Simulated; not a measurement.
# CoBr2, r2SCAN: a self-consistent calculation at fixed positions

Program: an electronic-structure code (development build), plane waves with its own PAW datasets. The cell is a known structure type with other elements put in, then strained and with its atoms displaced. It was generated, and needn't be a real material.

## Input

Lengths are in Å, energies in eV and positions fractional. Keys for the starting density, mixing and convergence are left out.

```yaml
crystal:
  lattice:
    - [3.876887, 0.004234, -0.024208]
    - [-1.934776, 3.362906, 0.003484]
    - [-0.041001, -2.259198, 6.167018]
  atoms:
    - { symbol: Co, position: [0.945472, 0.024208, 0.012855] }
    - { symbol: Br, position: [0.351268, 0.587603, 0.745561] }
    - { symbol: Br, position: [0.826543, 0.600097, 0.239951] }
kpoints:
  mp_grid: { grid: [5, 6, 3], shift: [0.0, 0.0, 0.5] }
magnetization:
  spin_polarized: false
scf:
  occupations: { method: cold, width: 0.0857 }
  lower_state_search: "off"
hamiltonian:
  pseudopotentials: { kind: paw }
  xc: r2scan
basis:
  ecutwfc: 500
```

## Result

- Free energy: -10717.0586 eV per cell, -3572.3529 eV per atom (its zero depends on the PAW datasets)
- Energy extrapolated to zero smearing: -10717.0574 eV per cell
- Valence electrons: 31
- k-points at the start of the run: 46
- Spin: not polarised

Electrons near each atom are the smooth valence density's integral over a sphere (radii in Å: Co 1.39, Br 1.40). The spheres may overlap, only waves up to 11 Å⁻¹ are summed, and the values aren't ionic charges.

| Atom | Electrons |
|---|---|
| Co 1 | 16.15 |
| Br 2 | 6.04 |
| Br 3 | 6.08 |

Long-wave Fourier components of the smooth valence density, as the integral over the cell of the density times exp(-iG·r), in electrons:

| h k l | d, Å | Re | Im |
|---|---|---|---|
| 0 0 1 | 6.161 | 15.7 | -1.19 |
| 0 1 -1 | 3.314 | 12.7 | -0.67 |
| 1 -1 0 | 3.307 | 12.3 | 6.23 |
| 1 0 0 | 3.300 | 11.8 | 4.70 |
| 1 0 -1 | 3.173 | 6.56 | 8.92 |
| 0 1 0 | 3.157 | 7.54 | 1.59 |
| 1 -1 1 | 3.146 | 5.61 | 4.73 |
| 0 0 2 | 3.080 | 6.59 | -2.61 |
| 0 1 -2 | 2.727 | 15.5 | -2.72 |
| 1 -1 -1 | 2.726 | 14.5 | 6.45 |
| 1 0 1 | 2.701 | 15.4 | 0.90 |
| 1 0 -2 | 2.504 | 9.92 | 5.50 |
| 0 1 1 | 2.482 | 11.0 | -2.59 |
| 1 -1 2 | 2.475 | 10.0 | 3.64 |

This state isn't known to be the ground state. Spin polarisation was switched off, and a magnetic state may lie much lower.
